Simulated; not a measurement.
# SrAu2, r2SCAN: a self-consistent calculation at fixed positions

Program: an electronic-structure code (development build), plane waves with its own PAW datasets. The cell is a known structure type with other elements put in, then strained and with its atoms displaced. It was generated, and needn't be a real material.

## Input

Lengths are in Å, energies in eV and positions fractional. Keys for the starting density, mixing and convergence are left out.

```yaml
crystal:
  lattice:
    - [2.292551, 4.130187, 0.032457]
    - [-2.301956, 4.135617, -0.029011]
    - [0.044117, 0.001428, 3.324719]
  atoms:
    - { symbol: Sr, position: [0.992555, 0.01055, 0.995329] }
    - { symbol: Au, position: [0.34557, 0.311346, 0.519668] }
    - { symbol: Au, position: [0.656531, 0.721459, 0.466055] }
kpoints:
  mp_grid: { grid: [5, 5, 5], shift: [0.5, 0.5, 0.5] }
magnetization:
  spin_polarized: false
scf:
  occupations: { method: gaussian, width: 0.0204 }
  lower_state_search: "off"
hamiltonian:
  pseudopotentials: { kind: paw }
  xc: r2scan
basis:
  ecutwfc: 500
```

## Result

- Free energy: -29883.3717 eV per cell, -9961.1239 eV per atom (its zero depends on the PAW datasets)
- Energy extrapolated to zero smearing: -29883.3717 eV per cell
- Valence electrons: 48
- k-points at the start of the run: 63
- Spin: not polarised

Electrons near each atom are the smooth valence density's integral over a sphere (radii in Å: Sr 1.40, Au 1.40). The spheres may overlap, only waves up to 11 Å⁻¹ are summed, and the values aren't ionic charges.

| Atom | Electrons |
|---|---|
| Sr 1 | 8.17 |
| Au 2 | 18.12 |
| Au 3 | 18.12 |

Long-wave Fourier components of the smooth valence density, as the integral over the cell of the density times exp(-iG·r), in electrons:

| h k l | d, Å | Re | Im |
|---|---|---|---|
| 1 1 0 | 4.133 | -12.3 | 1.93 |
| 0 1 0 | 4.019 | -1.85 | 0.42 |
| 1 0 0 | 4.011 | -9.97 | 0.40 |
| 0 0 1 | 3.324 | -20.0 | -0.98 |
| 1 1 1 | 2.591 | 14.0 | -0.63 |
| 0 1 -1 | 2.591 | 6.06 | -0.70 |
| 1 0 1 | 2.590 | 17.8 | 0.82 |
| 1 1 -1 | 2.589 | 19.0 | -2.56 |
| 0 1 1 | 2.533 | 12.3 | -0.64 |
| 1 0 -1 | 2.530 | 11.8 | -0.36 |
| 1 2 0 | 2.365 | 19.5 | -3.80 |
| 2 1 0 | 2.360 | 21.1 | -2.01 |
| 1 -1 0 | 2.297 | 19.6 | 1.94 |
| 2 2 0 | 2.066 | -0.19 | 0.50 |

This state isn't known to be the ground state.
